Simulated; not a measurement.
# BaSrBr2F2, r2SCAN: a self-consistent calculation at fixed positions

Program: an electronic-structure code (development build), plane waves with its own PAW datasets. The cell is a crystal's, with a point defect. It was generated, and needn't be a real material.

## Input

Lengths are in Å, energies in eV and positions fractional. Keys for the starting density, mixing and convergence are left out.

```yaml
crystal:
  lattice:
    - [4.501415, -0.004007, -0.004739]
    - [-0.004007, 4.509609, -0.005842]
    - [-0.007823, -0.009642, 7.432919]
  atoms:
    - { symbol: Ba, position: [0.224454, 0.260028, 0.189181] }
    - { symbol: Sr, position: [0.766463, 0.740531, 0.805748] }
    - { symbol: Br, position: [0.231222, 0.257033, 0.638444] }
    - { symbol: Br, position: [0.74678, 0.739057, 0.34171] }
    - { symbol: F, position: [0.765651, 0.284167, 0.017807] }
    - { symbol: F, position: [0.232438, 0.743259, 0.99221] }
kpoints:
  mp_grid: { grid: [4, 4, 3], shift: [0.5, 0.5, 0.5] }
magnetization:
  spin_polarized: false
scf:
  occupations: { method: fermi_dirac, width: 0.0346 }
  lower_state_search: "off"
hamiltonian:
  pseudopotentials: { kind: paw }
  xc: r2scan
basis:
  ecutwfc: 500
```

## Result

- Free energy: -16739.0276 eV per cell, -2789.8379 eV per atom (its zero depends on the PAW datasets)
- Energy extrapolated to zero smearing: -16739.0276 eV per cell
- Valence electrons: 48
- k-points at the start of the run: 24
- Spin: not polarised

Electrons near each atom are the smooth valence density's integral over a sphere (radii in Å: Ba 1.40, Sr 1.40, Br 1.40, F 0.96). The spheres may overlap, only waves up to 11 Å⁻¹ are summed, and the values aren't ionic charges.

| Atom | Electrons |
|---|---|
| Ba 1 | 7.36 |
| Sr 2 | 7.90 |
| Br 3 | 6.12 |
| Br 4 | 6.15 |
| F 5 | 6.74 |
| F 6 | 6.73 |

Long-wave Fourier components of the smooth valence density, as its integral over the cell times exp(-iG·r), in electrons:

| h k l | d, Å | Re | Im |
|---|---|---|---|
| 0 0 1 | 7.433 | 12.1 | -0.53 |
| 0 1 0 | 4.510 | -2.97 | 0.87 |
| 1 0 0 | 4.501 | 3.45 | 0.80 |
| 0 1 -1 | 3.860 | 2.82 | 0.55 |
| 1 0 -1 | 3.854 | 3.84 | 0.26 |
| 0 1 1 | 3.851 | -5.90 | 0.93 |
| 1 0 1 | 3.847 | -0.79 | 0.80 |
| 0 0 2 | 3.716 | 1.93 | -0.63 |
| 1 -1 0 | 3.189 | 3.60 | -0.67 |
| 1 1 0 | 3.183 | -4.03 | -1.57 |
| 1 -1 1 | 2.931 | -10.6 | 0.07 |
| 1 -1 -1 | 2.930 | -12.3 | -2.49 |
| 1 1 -1 | 2.929 | 11.9 | 0.64 |
| 1 1 1 | 2.922 | 10.4 | -1.92 |

This state isn't known to be the ground state.
